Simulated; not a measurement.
# Ti10Rh2Sb4, PBE: a self-consistent calculation at fixed positions

Program: an electronic-structure code (development build), plane waves with its own PAW datasets. The cell is strained, with displaced atoms. It was generated, and needn't be a real material.

## Input

Lengths are in Å, energies in eV and positions fractional. Keys for the starting density, mixing and convergence are left out.

```yaml
crystal:
  lattice:
    - [0.093822, -0.025424, 5.348765]
    - [5.432899, -5.489947, 2.792036]
    - [5.321871, 5.472741, -2.606898]
  atoms:
    - { symbol: Ti, position: [0.23022, 0.833704, 0.300803] }
    - { symbol: Ti, position: [0.063638, 0.713103, 0.875065] }
    - { symbol: Ti, position: [0.771159, 0.150433, 0.736679] }
    - { symbol: Ti, position: [0.937914, 0.26413, 0.140389] }
    - { symbol: Ti, position: [0.27918, 0.270977, 0.838934] }
    - { symbol: Ti, position: [0.414156, 0.857365, 0.717208] }
    - { symbol: Ti, position: [0.708881, 0.741564, 0.162998] }
    - { symbol: Ti, position: [0.578779, 0.124947, 0.273731] }
    - { symbol: Ti, position: [0.764608, 0.514341, 0.469175] }
    - { symbol: Ti, position: [0.265579, 0.496454, 0.525522] }
    - { symbol: Rh, position: [0.268364, 0.981505, 0.005251] }
    - { symbol: Rh, position: [0.75812, 0.011256, 0.97856] }
    - { symbol: Sb, position: [0.662194, 0.538494, 0.853858] }
    - { symbol: Sb, position: [0.175884, 0.148868, 0.492505] }
    - { symbol: Sb, position: [0.341951, 0.484952, 0.188219] }
    - { symbol: Sb, position: [0.853282, 0.827521, 0.514594] }
kpoints:
  mp_grid: { grid: [4, 3, 3], shift: [0.5, 0.5, 0.0] }
magnetization:
  spin_polarized: false
scf:
  occupations: { method: fermi_dirac }
  lower_state_search: "off"
hamiltonian:
  pseudopotentials: { kind: paw }
  xc: pbe
basis:
  ecutwfc: 420
```

## Result

- Free energy: -63746.9618 eV per cell, -3984.1851 eV per atom (its zero depends on the PAW datasets)
- Energy extrapolated to zero smearing: -63746.6205 eV per cell
- Valence electrons: 214
- k-points at the start of the run: 18
- Spin: not polarised

Electrons near each atom are the smooth valence density's integral over a sphere (radii in Å: Ti 1.40, Rh 1.40, Sb 1.40). The spheres may overlap, only waves up to 11 Å⁻¹ are summed, and the values aren't ionic charges.

| Atom | Electrons |
|---|---|
| Ti 1 | 10.75 |
| Ti 2 | 10.76 |
| Ti 3 | 10.83 |
| Ti 4 | 10.73 |
| Ti 5 | 10.71 |
| Ti 6 | 10.82 |
| Ti 7 | 10.84 |
| Ti 8 | 10.73 |
| Ti 9 | 10.89 |
| Ti 10 | 10.85 |
| Rh 11 | 16.40 |
| Rh 12 | 16.46 |
| Sb 13 | 13.26 |
| Sb 14 | 13.28 |
| Sb 15 | 13.27 |
| Sb 16 | 13.32 |

Long-wave Fourier components of the smooth valence density, as its integral over the cell times exp(-iG·r), in electrons:

| h k l | d, Å | Re | Im |
|---|---|---|---|
| 0 1 0 | 7.678 | 18.2 | 5.79 |
| 0 0 1 | 7.655 | 14.1 | -0.34 |
| 0 1 -1 | 5.468 | 16.7 | -4.16 |
| 0 1 1 | 5.375 | 15.7 | 0.72 |
| 1 1 0 | 4.855 | -1.12 | 0.20 |
| 1 1 -1 | 4.821 | 4.88 | 0.14 |
| 1 0 0 | 4.786 | -1.91 | -1.58 |
| 1 0 -1 | 4.722 | -2.04 | 3.87 |
| 0 2 0 | 3.839 | 10.8 | -6.31 |
| 0 0 2 | 3.828 | 10.7 | 8.02 |
| 1 2 0 | 3.648 | -5.31 | -0.76 |
| 1 2 -1 | 3.648 | 17.0 | -5.01 |
| 1 1 1 | 3.628 | 9.30 | -2.05 |
| 1 0 1 | 3.613 | -10.9 | 6.34 |

This state isn't known to be the ground state.
